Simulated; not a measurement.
# Ca2O2, LDA: a self-consistent calculation at fixed positions

Program: an electronic-structure code (development build), plane waves with its own PAW datasets. The cell is disordered. It was generated, and needn't be a real material.

## Input

Lengths are in Å, energies in eV and positions fractional. Keys for the starting density, mixing and convergence are left out.

```yaml
crystal:
  lattice:
    - [3.581954, -0.033777, -0.50608]
    - [0.230435, 4.635356, 0.270881]
    - [-1.160947, -0.152808, 4.054132]
  atoms:
    - { symbol: Ca, position: [0.290263, 0.917386, 0.124598] }
    - { symbol: Ca, position: [0.112412, 0.438182, 0.569842] }
    - { symbol: O, position: [0.664777, 0.749014, 0.709732] }
    - { symbol: O, position: [0.678449, 0.114527, 0.679301] }
kpoints:
  mp_grid: { grid: [5, 4, 5], shift: [0.0, 0.5, 0.5] }
magnetization:
  spin_polarized: false
scf:
  occupations: { method: fermi_dirac }
  lower_state_search: "off"
hamiltonian:
  pseudopotentials: { kind: paw }
  xc: lda
basis:
  ecutwfc: 420
```

## Result

- Free energy: -4656.7435 eV per cell, -1164.1859 eV per atom (its zero depends on the PAW datasets)
- Energy extrapolated to zero smearing: -4656.7132 eV per cell
- Valence electrons: 32
- k-points at the start of the run: 50
- Spin: not polarised

Electrons near each atom are the smooth valence density's integral over a sphere (radii in Å: Ca 1.40, O 0.95). The spheres may overlap, only waves up to 11 Å⁻¹ are summed, and the values aren't ionic charges.

| Atom | Electrons |
|---|---|
| Ca 1 | 8.61 |
| Ca 2 | 8.64 |
| O 3 | 5.56 |
| O 4 | 5.55 |

Long-wave Fourier components of the smooth valence density, as its integral over the cell times exp(-iG·r), in electrons:

| h k l | d, Å | Re | Im |
|---|---|---|---|
| 0 1 0 | 4.646 | 3.40 | 2.61 |
| 0 0 1 | 3.855 | -4.73 | 7.65 |
| 1 0 0 | 3.303 | -1.45 | -1.51 |
| 1 0 -1 | 3.244 | 6.53 | -2.36 |
| 0 1 1 | 2.997 | 7.98 | 1.38 |
| 0 1 -1 | 2.937 | 5.45 | 6.66 |
| 1 1 0 | 2.741 | -5.97 | -1.59 |
| 1 1 -1 | 2.684 | 11.4 | -0.76 |
| 1 -1 0 | 2.646 | -6.07 | 4.41 |
| 1 -1 -1 | 2.636 | 8.09 | -9.32 |
| 0 2 0 | 2.323 | 2.12 | 3.10 |
| 1 0 1 | 2.118 | -9.12 | -3.01 |
| 1 0 -2 | 2.071 | 6.24 | -6.06 |
| 0 2 1 | 2.008 | 3.48 | -1.57 |

This state isn't known to be the ground state.
